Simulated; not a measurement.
# O9C3Ca2Eu2, PBE: a self-consistent calculation at fixed positions

Program: an electronic-structure code (development build), plane waves with its own PAW datasets. The cell is a known structure type with other elements put in, then strained and with its atoms displaced. It was generated, and needn't be a real material.

## Input

Lengths are in Å, energies in eV and positions fractional. Keys for the starting density, mixing and convergence are left out.

```yaml
crystal:
  lattice:
    - [-4.936846, 0.140242, -0.02193]
    - [0.171812, -6.038598, 3.764398]
    - [-0.140377, 5.905866, 3.558272]
  atoms:
    - { symbol: O, position: [0.486932, 0.872408, 0.271275] }
    - { symbol: O, position: [0.480581, 0.289454, 0.893404] }
    - { symbol: O, position: [0.275718, 0.865759, 0.565234] }
    - { symbol: O, position: [0.712321, 0.552695, 0.861375] }
    - { symbol: O, position: [0.711058, 0.885396, 0.577542] }
    - { symbol: O, position: [0.26181, 0.589823, 0.871251] }
    - { symbol: C, position: [0.505045, 0.872778, 0.461916] }
    - { symbol: C, position: [0.477915, 0.470194, 0.897326] }
    - { symbol: O, position: [0.01632, 0.054235, 0.036529] }
    - { symbol: O, position: [0.995518, 0.238741, 0.431305] }
    - { symbol: O, position: [0.020422, 0.417429, 0.223142] }
    - { symbol: C, position: [0.006643, 0.222232, 0.217951] }
    - { symbol: Ca, position: [0.98018, 0.232223, 0.797807] }
    - { symbol: Ca, position: [0.991895, 0.796568, 0.237858] }
    - { symbol: Eu, position: [0.456885, 0.928773, 0.93212] }
    - { symbol: Eu, position: [0.006515, 0.62966, 0.628221] }
kpoints:
  mp_grid: { grid: [4, 3, 3], shift: [0.5, 0.0, 0.5] }
magnetization:
  spin_polarized: false
scf:
  occupations: { method: fermi_dirac }
  lower_state_search: "off"
hamiltonian:
  pseudopotentials: { kind: paw }
  xc: pbe
basis:
  ecutwfc: 420
```

## Result

- Free energy: -27019.4901 eV per cell, -1688.7181 eV per atom (its zero depends on the PAW datasets)
- Energy extrapolated to zero smearing: -27018.6745 eV per cell
- Valence electrons: 120
- k-points at the start of the run: 18
- Spin: not polarised

Electrons near each atom are the smooth valence density's integral over a sphere (radii in Å: O 0.95, C 1.06, Ca 1.40, Eu 1.40). The spheres may overlap, only waves up to 11 Å⁻¹ are summed, and the values aren't ionic charges.

| Atom | Electrons |
|---|---|
| O 1 | 5.90 |
| O 2 | 5.95 |
| O 3 | 5.97 |
| O 4 | 5.91 |
| O 5 | 5.97 |
| O 6 | 5.80 |
| C 7 | 5.73 |
| C 8 | 5.35 |
| O 9 | 5.98 |
| O 10 | 5.77 |
| O 11 | 5.83 |
| C 12 | 5.32 |
| Ca 13 | 8.42 |
| Ca 14 | 8.43 |
| Eu 15 | 14.95 |
| Eu 16 | 15.01 |

Long-wave Fourier components of the smooth valence density, as its integral over the cell times exp(-iG·r), in electrons:

| h k l | d, Å | Re | Im |
|---|---|---|---|
| 0 1 0 | 6.338 | 7.20 | 16.1 |
| 0 0 1 | 6.143 | 8.64 | 15.9 |
| 0 1 -1 | 5.963 | 4.62 | -1.06 |
| 1 0 0 | 4.931 | 14.2 | -5.72 |
| 1 -1 0 | 3.960 | -19.2 | 8.50 |
| 1 -1 1 | 3.906 | 13.2 | -5.00 |
| 1 0 1 | 3.887 | -16.2 | -12.3 |
| 1 1 0 | 3.827 | -12.9 | -12.4 |
| 1 0 -1 | 3.805 | -16.4 | 4.41 |
| 1 1 -1 | 3.703 | 12.3 | -5.76 |
| 0 1 1 | 3.660 | -0.70 | -19.8 |
| 0 2 -1 | 3.546 | -1.37 | -6.54 |
| 0 1 -2 | 3.443 | 0.28 | 3.61 |
| 0 2 0 | 3.169 | -2.15 | 11.4 |

This state isn't known to be the ground state.
